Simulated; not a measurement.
# Sb6Mn6Rb6, r2SCAN: a self-consistent calculation at fixed positions

Program: an electronic-structure code (development build), plane waves with its own PAW datasets. The cell is a slab in vacuum. It was generated, and needn't be a real material.

## Input

Lengths are in Å, energies in eV and positions fractional. Keys for the starting density, mixing and convergence are left out.

```yaml
crystal:
  lattice:
    - [8.266724, 0.0, 0.0]
    - [0.322384, -4.564582, 0.0]
    - [0.0, 0.0, 28.40756948]
  atoms:
    - { symbol: Sb, position: [0.172108, 0.509663, 0.30349503] }
    - { symbol: Sb, position: [0.163865, 0.483895, 0.4585693] }
    - { symbol: Sb, position: [0.131046, 0.485514, 0.61890468] }
    - { symbol: Sb, position: [0.807957, 0.989125, 0.37768157] }
    - { symbol: Sb, position: [0.762873, 0.988997, 0.53489706] }
    - { symbol: Sb, position: [0.736414, 0.000207, 0.69741147] }
    - { symbol: Mn, position: [0.983616, 0.983445, 0.29921603] }
    - { symbol: Mn, position: [0.962649, 0.021008, 0.45631638] }
    - { symbol: Mn, position: [0.938122, 0.977907, 0.61560092] }
    - { symbol: Mn, position: [0.972304, 0.459404, 0.37561338] }
    - { symbol: Mn, position: [0.93884, 0.488966, 0.5400396] }
    - { symbol: Mn, position: [0.920732, 0.470065, 0.69901567] }
    - { symbol: Rb, position: [0.633043, 0.490787, 0.29946434] }
    - { symbol: Rb, position: [0.625348, 0.500158, 0.46151219] }
    - { symbol: Rb, position: [0.596339, 0.48829, 0.61408694] }
    - { symbol: Rb, position: [0.342989, 0.990132, 0.37877624] }
    - { symbol: Rb, position: [0.312573, 0.969071, 0.53225748] }
    - { symbol: Rb, position: [0.281402, 0.989718, 0.70078398] }
kpoints:
  mp_grid: { grid: [3, 4, 1], shift: [0.0, 0.0, 0.0] }
magnetization:
  spin_polarized: false
scf:
  occupations: { method: gaussian, width: 0.0494 }
  lower_state_search: "off"
hamiltonian:
  pseudopotentials: { kind: paw }
  xc: r2scan
efield:
  axis: 3
  dipole_correction: true
  amplitude: 0.049
basis:
  ecutwfc: 500
```

## Result

- Free energy: -82074.5043 eV per cell, -4559.6947 eV per atom (its zero depends on the PAW datasets)
- Energy extrapolated to zero smearing: -82074.4996 eV per cell
- Valence electrons: 234
- k-points at the start of the run: 7
- Spin: not polarised

Electrons near each atom are the smooth valence density's integral over a sphere (radii in Å: Sb 1.40, Mn 1.40, Rb 1.40). The spheres may overlap, only waves up to 11 Å⁻¹ are summed, and the values aren't ionic charges.

| Atom | Electrons |
|---|---|
| Sb 1 | 13.17 |
| Sb 2 | 13.16 |
| Sb 3 | 13.18 |
| Sb 4 | 13.31 |
| Sb 5 | 13.27 |
| Sb 6 | 13.12 |
| Mn 7 | 14.12 |
| Mn 8 | 14.19 |
| Mn 9 | 14.13 |
| Mn 10 | 14.26 |
| Mn 11 | 14.17 |
| Mn 12 | 14.01 |
| Rb 13 | 7.47 |
| Rb 14 | 7.52 |
| Rb 15 | 7.51 |
| Rb 16 | 7.50 |
| Rb 17 | 7.51 |
| Rb 18 | 7.47 |

Long-wave Fourier components of the smooth valence density, as the integral over the cell of the density times exp(-iG·r), in electrons:

| h k l | d, Å | Re | Im |
|---|---|---|---|
| 0 0 1 | 28.408 | -156 | -2.43 |
| 0 0 2 | 14.204 | 11.2 | 2.34 |
| 0 0 3 | 9.469 | 52.2 | 0.19 |
| 1 0 0 | 8.246 | 82.8 | 25.5 |
| 1 0 1 | 7.919 | -69.9 | -23.5 |
| 1 0 -1 | 7.919 | -41.6 | -11.1 |
| 1 0 2 | 7.131 | 13.3 | 6.45 |
| 1 0 -2 | 7.131 | -5.17 | -2.32 |
| 0 0 4 | 7.102 | -10.7 | -2.77 |
| 1 0 3 | 6.219 | 26.7 | 6.90 |
| 1 0 -3 | 6.219 | 16.3 | 2.65 |
| 0 0 5 | 5.681 | -34.5 | 3.10 |
| 1 0 4 | 5.381 | -14.3 | -4.24 |
| 1 0 -4 | 5.381 | -5.94 | 3.17 |

This state isn't known to be the ground state. Spin polarisation was switched off, and a magnetic state may lie much lower.
